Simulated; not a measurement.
# Ir2Li2Sn8, PBE: a self-consistent calculation at fixed positions

Program: an electronic-structure code (development build), plane waves with its own PAW datasets. The cell is strained, with displaced atoms. It was generated, and needn't be a real material.

## Input

Lengths are in Å, energies in eV and positions fractional. Keys for the starting density, mixing and convergence are left out.

```yaml
crystal:
  lattice:
    - [-0.052306, 6.303328, 0.10126]
    - [6.566559, -0.052306, -0.054837]
    - [3.304325, 3.038355, -5.417616]
  atoms:
    - { symbol: Ir, position: [0.247691, 0.255987, 0.499163] }
    - { symbol: Ir, position: [0.754557, 0.750822, 0.507575] }
    - { symbol: Li, position: [0.997935, 0.004722, 0.996889] }
    - { symbol: Li, position: [0.486795, 0.49003, 0.01308] }
    - { symbol: Sn, position: [0.695496, 0.507504, 0.273775] }
    - { symbol: Sn, position: [0.522429, 0.023875, 0.266626] }
    - { symbol: Sn, position: [0.014941, 0.213318, 0.273309] }
    - { symbol: Sn, position: [0.212629, 0.716297, 0.260138] }
    - { symbol: Sn, position: [0.786122, 0.29585, 0.73736] }
    - { symbol: Sn, position: [0.976335, 0.799148, 0.724521] }
    - { symbol: Sn, position: [0.494686, 0.98442, 0.727777] }
    - { symbol: Sn, position: [0.301303, 0.479845, 0.724058] }
kpoints:
  mp_grid: { grid: [3, 3, 4], shift: [0.5, 0.0, 0.5] }
magnetization:
  spin_polarized: false
scf:
  occupations: { method: fermi_dirac }
  lower_state_search: "off"
hamiltonian:
  pseudopotentials: { kind: paw }
  xc: pbe
basis:
  ecutwfc: 420
```

## Result

- Free energy: -72475.5163 eV per cell, -6039.6264 eV per atom (its zero depends on the PAW datasets)
- Energy extrapolated to zero smearing: -72475.4790 eV per cell
- Valence electrons: 152
- k-points at the start of the run: 18
- Spin: not polarised

Electrons near each atom are the smooth valence density's integral over a sphere (radii in Å: Ir 1.40, Li 1.40, Sn 1.40). The spheres may overlap, only waves up to 11 Å⁻¹ are summed, and the values aren't ionic charges.

| Atom | Electrons |
|---|---|
| Ir 1 | 16.20 |
| Ir 2 | 16.20 |
| Li 3 | 3.01 |
| Li 4 | 3.11 |
| Sn 5 | 12.44 |
| Sn 6 | 12.41 |
| Sn 7 | 12.45 |
| Sn 8 | 12.41 |
| Sn 9 | 12.44 |
| Sn 10 | 12.45 |
| Sn 11 | 12.43 |
| Sn 12 | 12.41 |

Long-wave Fourier components of the smooth valence density, as its integral over the cell times exp(-iG·r), in electrons:

| h k l | d, Å | Re | Im |
|---|---|---|---|
| 0 1 1 | 5.662 | -0.59 | 0.40 |
| 0 1 0 | 5.580 | -0.12 | -1.76 |
| 1 0 0 | 5.529 | -1.67 | 1.63 |
| 0 0 1 | 5.438 | -35.3 | 0.34 |
| 1 0 1 | 5.378 | -2.90 | -0.15 |
| 1 -1 0 | 4.582 | 5.39 | 0.50 |
| 1 1 1 | 4.510 | 4.04 | -2.92 |
| 1 -1 -1 | 3.566 | -17.6 | -2.31 |
| 1 1 0 | 3.491 | -13.2 | 1.98 |
| 1 1 2 | 3.452 | -15.2 | 1.29 |
| 1 -1 1 | 3.446 | -17.3 | 1.76 |
| 0 2 1 | 3.283 | -0.09 | -0.70 |
| 0 1 2 | 3.196 | 3.02 | 0.81 |
| 1 0 -1 | 3.187 | 1.40 | -0.51 |

This state isn't known to be the ground state.
